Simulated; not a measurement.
# Y2Li2Ti2, a composed functional: a self-consistent calculation at fixed positions

Program: an electronic-structure code (development build), plane waves with its own PAW datasets. The cell is a known structure type with other elements put in, at an estimated volume. It was generated, and needn't be a real material.

## Input

Lengths are in Å, energies in eV and positions fractional. Keys for the starting density, mixing and convergence are left out.

```yaml
crystal:
  lattice:
    - [3.89505573, 0.0, 0.0]
    - [0.0, 3.89505573, 0.0]
    - [0.0, 0.0, 7.33990444]
  atoms:
    - { symbol: "Y", position: [0.25, 0.25, 0.658] }
    - { symbol: "Y", position: [0.75, 0.75, 0.342] }
    - { symbol: Li, position: [0.25, 0.25, 0.257] }
    - { symbol: Li, position: [0.75, 0.75, 0.743] }
    - { symbol: Ti, position: [0.75, 0.25, 0.0], spin: 1.0 }
    - { symbol: Ti, position: [0.25, 0.75, 0.0], spin: 1.0 }
kpoints:
  mp_grid: { grid: [5, 5, 3], shift: [0, 0, 0] }
magnetization:
  spin_polarized: true
scf:
  occupations: { method: fermi_dirac, width: 0.0177 }
hamiltonian:
  pseudopotentials: { kind: paw }
  xc: { exchange: pbesol, correlation: pbesol, exx: { coeff: 0.125 } }
basis:
  ecutwfc: 420
```

## Result

- Free energy: -12965.6613 eV per cell, -2160.9435 eV per atom (its zero depends on the PAW datasets)
- Energy extrapolated to zero smearing: -12965.6610 eV per cell
- Valence electrons: 52
- k-points at the start of the run: 12
- Spin: collinear
- Total spin moment of the cell: about 4.3 μB

Electrons near each atom are the smooth valence density's integral over a sphere (radii in Å: Y 1.40, Li 1.40, Ti 1.40). The spheres may overlap, only waves up to 11 Å⁻¹ are summed, and the values aren't ionic charges. The spin moments are the program's own, from other spheres that don't overlap.

| Atom | Electrons | Spin moment, μB |
|---|---|---|
| Y 1 | 8.96 | 0.25 |
| Y 2 | 8.96 | 0.25 |
| Li 3 | 3.20 | 0.14 |
| Li 4 | 3.20 | 0.14 |
| Ti 5 | 10.94 | 0.89 |
| Ti 6 | 10.94 | 0.89 |

Long-wave Fourier components of the smooth valence density, as its integral over the cell times exp(-iG·r), in electrons:

| h k l | d, Å | Re | Im |
|---|---|---|---|
| 0 0 1 | 7.340 | 11.2 | 0.00 |
| 0 0 2 | 3.670 | 7.25 | 0.00 |
| 0 1 1 | 3.441 | 6.11 | 0.00 |
| 0 1 -1 | 3.441 | -6.11 | 0.00 |
| 1 0 1 | 3.441 | 6.11 | 0.00 |
| 1 0 -1 | 3.441 | -6.11 | 0.00 |
| 1 1 0 | 2.754 | 0.55 | 0.00 |
| 1 -1 0 | 2.754 | -0.55 | 0.00 |
| 0 1 2 | 2.671 | -8.00 | 0.00 |
| 0 1 -2 | 2.671 | 8.00 | 0.00 |
| 1 0 2 | 2.671 | -8.00 | 0.00 |
| 1 0 -2 | 2.671 | 8.00 | 0.00 |
| 1 1 1 | 2.579 | 17.4 | 0.00 |
| 1 1 -1 | 2.579 | 17.4 | 0.00 |

This state isn't known to be the ground state.
